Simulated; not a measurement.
# Cu4O4K4, PBE: a self-consistent calculation at fixed positions

Program: an electronic-structure code (development build), plane waves with its own PAW datasets. The cell is strained, with displaced atoms. It was generated, and needn't be a real material.

## Input

Lengths are in Å, energies in eV and positions fractional. Keys for the starting density, mixing and convergence are left out.

```yaml
crystal:
  lattice:
    - [0.083146, -0.01785, 5.392444]
    - [4.486656, -4.34831, 2.783015]
    - [4.501511, 4.446311, -2.640108]
  atoms:
    - { symbol: Cu, position: [0.141022, 0.998037, 0.279944] }
    - { symbol: Cu, position: [0.131545, 0.72328, 0.989509] }
    - { symbol: Cu, position: [0.849631, 0.002467, 0.717357] }
    - { symbol: Cu, position: [0.862416, 0.276432, 0.005596] }
    - { symbol: O, position: [0.000339, 0.276268, 0.282115] }
    - { symbol: O, position: [0.279252, 0.717493, 0.277997] }
    - { symbol: O, position: [0.997795, 0.71173, 0.724349] }
    - { symbol: O, position: [0.723289, 0.276275, 0.718667] }
    - { symbol: K, position: [0.505995, 0.674075, 0.682713] }
    - { symbol: K, position: [0.206534, 0.310125, 0.696861] }
    - { symbol: K, position: [0.514601, 0.312016, 0.320906] }
    - { symbol: K, position: [0.812468, 0.690273, 0.314669] }
kpoints:
  mp_grid: { grid: [4, 3, 3], shift: [0.5, 0.5, 0.0] }
magnetization:
  spin_polarized: false
scf:
  occupations: { method: fermi_dirac }
  lower_state_search: "off"
hamiltonian:
  pseudopotentials: { kind: paw }
  xc: pbe
basis:
  ecutwfc: 420
```

## Result

- Free energy: -34922.2961 eV per cell, -2910.1913 eV per atom (its zero depends on the PAW datasets)
- Energy extrapolated to zero smearing: -34922.2959 eV per cell
- Valence electrons: 136
- k-points at the start of the run: 18
- Spin: not polarised

Electrons near each atom are the smooth valence density's integral over a sphere (radii in Å: Cu 1.40, O 0.95, K 1.40). The spheres may overlap, only waves up to 11 Å⁻¹ are summed, and the values aren't ionic charges.

| Atom | Electrons |
|---|---|
| Cu 1 | 19.73 |
| Cu 2 | 19.62 |
| Cu 3 | 19.64 |
| Cu 4 | 19.42 |
| O 5 | 5.78 |
| O 6 | 5.74 |
| O 7 | 5.79 |
| O 8 | 5.78 |
| K 9 | 7.93 |
| K 10 | 7.93 |
| K 11 | 7.94 |
| K 12 | 7.91 |

Long-wave Fourier components of the smooth valence density, as the integral over the cell of the density times exp(-iG·r), in electrons:

| h k l | d, Å | Re | Im |
|---|---|---|---|
| 0 0 1 | 6.348 | 12.3 | 0.77 |
| 0 1 0 | 6.209 | 13.0 | -0.45 |
| 1 1 0 | 4.688 | 43.2 | 1.73 |
| 1 1 -1 | 4.608 | 44.8 | 1.22 |
| 1 0 0 | 4.578 | 42.6 | 1.70 |
| 1 0 -1 | 4.559 | 43.9 | 0.32 |
| 0 1 1 | 4.492 | -7.80 | -0.78 |
| 0 1 -1 | 4.388 | -6.64 | 1.04 |
| 1 1 1 | 3.269 | -9.23 | -1.16 |
| 1 2 0 | 3.241 | -6.46 | -0.92 |
| 1 0 1 | 3.212 | -3.46 | -1.43 |
| 1 2 -1 | 3.195 | -4.78 | -0.24 |
| 1 0 -2 | 3.192 | -7.63 | -1.12 |
| 1 1 -2 | 3.189 | -3.32 | -0.47 |

This state isn't known to be the ground state.
